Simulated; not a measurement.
# F6NaMnCs2, PBE: a self-consistent calculation at fixed positions

Program: an electronic-structure code (development build), plane waves with its own PAW datasets. The cell is strained, with displaced atoms. It was generated, and needn't be a real material.

## Input

Lengths are in Å, energies in eV and positions fractional. Keys for the starting density, mixing and convergence are left out.

```yaml
crystal:
  lattice:
    - [-0.071366, 4.423111, 4.347105]
    - [4.251035, 0.036353, 4.239386]
    - [4.294583, 4.358939, -0.007195]
  atoms:
    - { symbol: F, position: [0.770924, 0.210567, 0.209455] }
    - { symbol: F, position: [0.215702, 0.795485, 0.210884] }
    - { symbol: F, position: [0.203721, 0.792343, 0.788058] }
    - { symbol: F, position: [0.777433, 0.218775, 0.775647] }
    - { symbol: F, position: [0.204102, 0.22901, 0.758481] }
    - { symbol: F, position: [0.764539, 0.798358, 0.225818] }
    - { symbol: Na, position: [0.518841, 0.494037, 0.474044] }
    - { symbol: Mn, position: [0.003524, 0.014177, 0.022565] }
    - { symbol: Cs, position: [0.247453, 0.266815, 0.273677] }
    - { symbol: Cs, position: [0.75926, 0.732835, 0.76835] }
kpoints:
  mp_grid: { grid: [4, 4, 4], shift: [0.5, 0.5, 0.0] }
magnetization:
  spin_polarized: false
scf:
  occupations: { method: fermi_dirac }
  lower_state_search: "off"
hamiltonian:
  pseudopotentials: { kind: paw }
  xc: pbe
basis:
  ecutwfc: 420
```

## Result

- Free energy: -21584.3441 eV per cell, -2158.4344 eV per atom (its zero depends on the PAW datasets)
- Energy extrapolated to zero smearing: -21584.1563 eV per cell
- Valence electrons: 84
- k-points at the start of the run: 32
- Spin: not polarised

Electrons near each atom are the smooth valence density's integral over a sphere (radii in Å: F 0.96, Na 1.40, Mn 1.40, Cs 1.40). The spheres may overlap, only waves up to 11 Å⁻¹ are summed, and the values aren't ionic charges.

| Atom | Electrons |
|---|---|
| F 1 | 6.82 |
| F 2 | 6.77 |
| F 3 | 6.70 |
| F 4 | 6.69 |
| F 5 | 6.75 |
| F 6 | 6.71 |
| Na 7 | 8.23 |
| Mn 8 | 16.40 |
| Cs 9 | 6.74 |
| Cs 10 | 6.73 |

Long-wave Fourier components of the smooth valence density, as its integral over the cell times exp(-iG·r), in electrons:

| h k l | d, Å | Re | Im |
|---|---|---|---|
| 1 0 0 | 5.089 | 13.2 | 1.17 |
| 0 0 1 | 4.990 | 11.9 | -2.68 |
| 1 1 1 | 4.977 | 15.2 | -3.15 |
| 0 1 0 | 4.922 | 12.8 | -1.78 |
| 1 0 1 | 4.372 | 22.6 | 2.13 |
| 0 1 1 | 4.307 | 23.1 | -0.42 |
| 1 1 0 | 4.295 | 22.8 | -1.29 |
| 2 1 1 | 3.100 | 13.8 | -4.45 |
| 1 0 -1 | 3.083 | 13.5 | -1.42 |
| 1 -1 0 | 3.078 | 14.2 | -0.01 |
| 1 1 2 | 3.059 | 12.9 | -4.36 |
| 0 1 -1 | 3.029 | 13.6 | 2.62 |
| 1 2 1 | 3.002 | 14.1 | -4.22 |
| 2 0 1 | 2.656 | 1.58 | -0.79 |

This state isn't known to be the ground state.
